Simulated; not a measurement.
# In4Na3Yb, r2SCAN: a self-consistent calculation at fixed positions

Program: an electronic-structure code (development build), plane waves with its own PAW datasets. The cell is a crystal's, with a point defect. It was generated, and needn't be a real material.

## Input

Lengths are in Å, energies in eV and positions fractional. Keys for the starting density, mixing and convergence are left out.

```yaml
crystal:
  lattice:
    - [-3.669523, 0.042046, 3.637918]
    - [3.675852, -0.005338, 3.644248]
    - [-0.047384, 7.375594, 0.036707]
  atoms:
    - { symbol: In, position: [0.96791, 0.049418, 0.514428] }
    - { symbol: In, position: [0.474172, 0.464235, 0.982471] }
    - { symbol: In, position: [0.963523, 0.471072, 0.779513] }
    - { symbol: In, position: [0.514412, 0.046434, 0.226725] }
    - { symbol: Na, position: [0.986027, 0.020903, 0.004785] }
    - { symbol: Na, position: [0.513755, 0.558356, 0.504535] }
    - { symbol: Yb, position: [0.981764, 0.541498, 0.249996] }
    - { symbol: Na, position: [0.502981, 0.987392, 0.768532] }
kpoints:
  mp_grid: { grid: [4, 4, 3], shift: [0.0, 0.5, 0.0] }
magnetization:
  spin_polarized: false
scf:
  occupations: { method: fermi_dirac }
  lower_state_search: standard
hamiltonian:
  pseudopotentials: { kind: paw }
  xc: r2scan
basis:
  ecutwfc: 500
```

## Result

- Free energy: -40720.3832 eV per cell, -5090.0479 eV per atom (its zero depends on the PAW datasets)
- Energy extrapolated to zero smearing: -40720.3236 eV per cell
- Valence electrons: 103
- k-points at the start of the run: 24
- Spin: not polarised

Electrons near each atom are the smooth valence density's integral over a sphere (radii in Å: In 1.40, Na 1.40, Yb 1.40). The spheres may overlap, only waves up to 11 Å⁻¹ are summed, and the values aren't ionic charges.

| Atom | Electrons |
|---|---|
| In 1 | 11.46 |
| In 2 | 11.54 |
| In 3 | 11.49 |
| In 4 | 11.46 |
| Na 5 | 8.41 |
| Na 6 | 8.31 |
| Yb 7 | 22.04 |
| Na 8 | 8.32 |

Long-wave Fourier components of the smooth valence density, as its integral over the cell times exp(-iG·r), in electrons:

| h k l | d, Å | Re | Im |
|---|---|---|---|
| 0 0 1 | 7.375 | 4.81 | -11.6 |
| 0 1 0 | 5.176 | -12.1 | -2.85 |
| 1 0 0 | 5.167 | 12.3 | 7.66 |
| 1 0 1 | 4.264 | -3.89 | -11.4 |
| 0 1 -1 | 4.240 | -7.54 | -10.4 |
| 0 1 1 | 4.233 | -0.01 | 3.35 |
| 1 0 -1 | 4.200 | -5.34 | 5.49 |
| 0 0 2 | 3.687 | -10.3 | 1.82 |
| 1 -1 0 | 3.672 | -11.2 | -0.86 |
| 1 1 0 | 3.641 | -10.9 | 0.92 |
| 1 -1 1 | 3.304 | -10.9 | 5.69 |
| 1 1 1 | 3.278 | 5.74 | 18.4 |
| 1 -1 -1 | 3.271 | 6.14 | -15.7 |
| 1 1 -1 | 3.252 | -12.0 | -5.50 |

This state isn't known to be the ground state.
